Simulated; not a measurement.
# NiCa15O16, r2SCAN +U: a self-consistent calculation at fixed positions

Program: an electronic-structure code (development build), plane waves with its own PAW datasets. The cell is a crystal's, with a point defect. It was generated, and needn't be a real material.

## Input

Lengths are in Å, energies in eV and positions fractional. Keys for the starting density, mixing and convergence are left out.

```yaml
crystal:
  lattice:
    - [-4.80265281, 4.80265281, 4.80265281]
    - [4.80265281, -4.80265281, 4.80265281]
    - [4.80265281, 4.80265281, -4.80265281]
  atoms:
    - { symbol: Ni, position: [0.0, 0.0, 0.0], spin: 2.0 }
    - { symbol: Ca, position: [0.0, 0.25, 0.75] }
    - { symbol: Ca, position: [0.0, 0.5, 0.5] }
    - { symbol: Ca, position: [0.0, 0.75, 0.25] }
    - { symbol: Ca, position: [0.25, 0.0, 0.75] }
    - { symbol: Ca, position: [0.25, 0.25, 0.5] }
    - { symbol: Ca, position: [0.25, 0.5, 0.25] }
    - { symbol: Ca, position: [0.25, 0.75, 0.0] }
    - { symbol: Ca, position: [0.5, 0.0, 0.5] }
    - { symbol: Ca, position: [0.5, 0.25, 0.25] }
    - { symbol: Ca, position: [0.5, 0.5, 0.0] }
    - { symbol: Ca, position: [0.5, 0.75, 0.75] }
    - { symbol: Ca, position: [0.75, 0.0, 0.25] }
    - { symbol: Ca, position: [0.75, 0.25, 0.0] }
    - { symbol: Ca, position: [0.75, 0.5, 0.75] }
    - { symbol: Ca, position: [0.75, 0.75, 0.5] }
    - { symbol: O, position: [0.5, 0.5, 0.5] }
    - { symbol: O, position: [0.5, 0.75, 0.25] }
    - { symbol: O, position: [0.5, 0.0, 0.0] }
    - { symbol: O, position: [0.5, 0.25, 0.75] }
    - { symbol: O, position: [0.75, 0.5, 0.25] }
    - { symbol: O, position: [0.75, 0.75, 0.0] }
    - { symbol: O, position: [0.75, 0.0, 0.75] }
    - { symbol: O, position: [0.75, 0.25, 0.5] }
    - { symbol: O, position: [0.0, 0.5, 0.0] }
    - { symbol: O, position: [0.0, 0.75, 0.75] }
    - { symbol: O, position: [0.0, 0.0, 0.5] }
    - { symbol: O, position: [0.0, 0.25, 0.25] }
    - { symbol: O, position: [0.25, 0.5, 0.75] }
    - { symbol: O, position: [0.25, 0.75, 0.5] }
    - { symbol: O, position: [0.25, 0.0, 0.25] }
    - { symbol: O, position: [0.25, 0.25, 0.0] }
kpoints:
  mp_grid: { grid: [3, 3, 3], shift: [0.5, 0.5, 0.5] }
magnetization:
  spin_polarized: true
scf:
  occupations: { method: fermi_dirac, width: 0.0408 }
hamiltonian:
  pseudopotentials: { kind: paw }
  xc: r2scan
  hubbard:
    projectors: all-electron-ortho-atomic
    sites: [{ species: Ni, l: d, u_eff: 3.94 }]
basis:
  ecutwfc: 500
```

## Result

- Free energy: -42323.3625 eV per cell, -1322.6051 eV per atom (its zero depends on the PAW datasets)
- Energy extrapolated to zero smearing: -42323.3625 eV per cell
- Valence electrons: 264
- k-points at the start of the run: 4
- Spin: collinear

Electrons near each atom are the smooth valence density's integral over a sphere (radii in Å: Ni 1.38, Ca 1.40, O 0.95). The spheres may overlap, only waves up to 11 Å⁻¹ are summed, and the values aren't ionic charges. The spin moments are the program's own, from other spheres that don't overlap.

| Atom | Electrons | Spin moment, μB |
|---|---|---|
| Ni 1 | 16.71 | 1.78 |
| Ca 2 | 8.63 | 0.00 |
| Ca 3 | 8.63 | 0.00 |
| Ca 4 | 8.63 | 0.00 |
| Ca 5 | 8.63 | 0.00 |
| Ca 6 | 8.63 | 0.00 |
| Ca 7 | 8.63 | 0.00 |
| Ca 8 | 8.63 | 0.00 |
| Ca 9 | 8.63 | 0.00 |
| Ca 10 | 8.63 | 0.00 |
| Ca 11 | 8.63 | 0.00 |
| Ca 12 | 8.63 | 0.00 |
| Ca 13 | 8.63 | 0.00 |
| Ca 14 | 8.63 | 0.00 |
| Ca 15 | 8.63 | 0.00 |
| Ca 16 | 8.63 | 0.00 |
| O 17 | 5.70 | 0.00 |
| O 18 | 5.70 | 0.00 |
| O 19 | 5.70 | 0.00 |
| O 20 | 5.70 | 0.00 |
| O 21 | 5.70 | 0.00 |
| O 22 | 5.67 | 0.03 |
| O 23 | 5.67 | 0.03 |
| O 24 | 5.70 | 0.00 |
| O 25 | 5.70 | 0.00 |
| O 26 | 5.67 | 0.03 |
| O 27 | 5.70 | 0.00 |
| O 28 | 5.67 | 0.03 |
| O 29 | 5.70 | 0.00 |
| O 30 | 5.70 | 0.00 |
| O 31 | 5.67 | 0.03 |
| O 32 | 5.67 | 0.03 |

Eigenvalues of the Hubbard occupation matrices (spin up; spin down):

- Ni 1 3d: 1.00 1.00 1.00 1.00 1.00; 0.11 0.11 1.00 1.00 1.00

Long-wave Fourier components of the smooth valence density, as its integral over the cell times exp(-iG·r), in electrons:

| h k l | d, Å | Re | Im |
|---|---|---|---|
| 0 0 1 | 6.792 | 8.10 | 0.00 |
| 0 1 0 | 6.792 | 8.10 | 0.00 |
| 0 1 -1 | 6.792 | 8.10 | 0.00 |
| 1 0 0 | 6.792 | 8.10 | 0.00 |
| 1 0 -1 | 6.792 | 8.10 | 0.00 |
| 1 -1 0 | 6.792 | 8.10 | 0.00 |
| 1 1 -1 | 4.803 | 8.00 | 0.00 |
| 1 -1 1 | 4.803 | 8.00 | 0.00 |
| 1 -1 -1 | 4.803 | 8.00 | 0.00 |
| 0 1 1 | 3.921 | 8.02 | 0.00 |
| 0 1 -2 | 3.921 | 8.02 | 0.00 |
| 0 2 -1 | 3.921 | 8.02 | 0.00 |
| 1 0 1 | 3.921 | 8.02 | 0.00 |
| 1 0 -2 | 3.921 | 8.02 | 0.00 |

This state isn't known to be the ground state.
